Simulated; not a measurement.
# HfIr3, HSE06 with spin-orbit coupling: a self-consistent calculation at fixed positions

Program: an electronic-structure code (development build), plane waves with its own PAW datasets. The cell is a known structure type with other elements put in, at an estimated volume. It was generated, and needn't be a real material.

## Input

Lengths are in Å, energies in eV and positions fractional. Keys for the starting density, mixing and convergence are left out.

```yaml
crystal:
  lattice:
    - [3.938191, 0.0, 0.0]
    - [0.0, 3.938191, 0.0]
    - [0.0, 0.0, 3.938191]
  atoms:
    - { symbol: Hf, position: [0.0, 0.0, 0.0] }
    - { symbol: Ir, position: [0.0, 0.5, 0.5] }
    - { symbol: Ir, position: [0.5, 0.0, 0.5] }
    - { symbol: Ir, position: [0.5, 0.5, 0.0] }
kpoints:
  mp_grid: { grid: [3, 3, 3], shift: [0, 0, 0] }
magnetization:
  noncollinear: true
  spin_orbit: true
scf:
  occupations: { method: fermi_dirac }
hamiltonian:
  pseudopotentials: { kind: paw_fr }
  xc: hse06
basis:
  ecutwfc: 420
```

## Result

The hybrid ran on the mesh above. Its free energy and density were then corrected to a 5×5×5 mesh, by adding the change that a PBE run showed between the two meshes.

- Free energy: -51568.6036 eV per cell, -12892.1509 eV per atom (its zero depends on the PAW datasets)
- Valence electrons: 77
- k-points at the start of the run: 4
- Spin: spinor wavefunctions, with every site's spin moment under 0.01 μB

Electrons near each atom are the smooth valence density's integral over a sphere (radii in Å: Hf 1.40, Ir 1.40). The spheres may overlap, only waves up to 11 Å⁻¹ are summed, and the values aren't ionic charges.

| Atom | Electrons |
|---|---|
| Hf 1 | 24.28 |
| Ir 2 | 16.17 |
| Ir 3 | 16.17 |
| Ir 4 | 16.17 |

Long-wave Fourier components of the smooth valence density, as its integral over the cell times exp(-iG·r), in electrons:

| h k l | d, Å | Re | Im |
|---|---|---|---|
| 0 0 1 | 3.938 | 7.88 | 0.00 |
| 0 1 0 | 3.938 | 7.88 | 0.00 |
| 1 0 0 | 3.938 | 7.88 | 0.00 |
| 0 1 1 | 2.785 | 7.30 | 0.00 |
| 0 1 -1 | 2.785 | 7.30 | 0.00 |
| 1 0 1 | 2.785 | 7.30 | 0.00 |
| 1 0 -1 | 2.785 | 7.30 | 0.00 |
| 1 1 0 | 2.785 | 7.30 | 0.00 |
| 1 -1 0 | 2.785 | 7.30 | 0.00 |
| 1 1 1 | 2.274 | 34.8 | 0.00 |
| 1 1 -1 | 2.274 | 34.8 | 0.00 |
| 1 -1 1 | 2.274 | 34.8 | 0.00 |
| 1 -1 -1 | 2.274 | 34.8 | 0.00 |
| 0 0 2 | 1.969 | 28.3 | 0.00 |

This state isn't known to be the ground state.
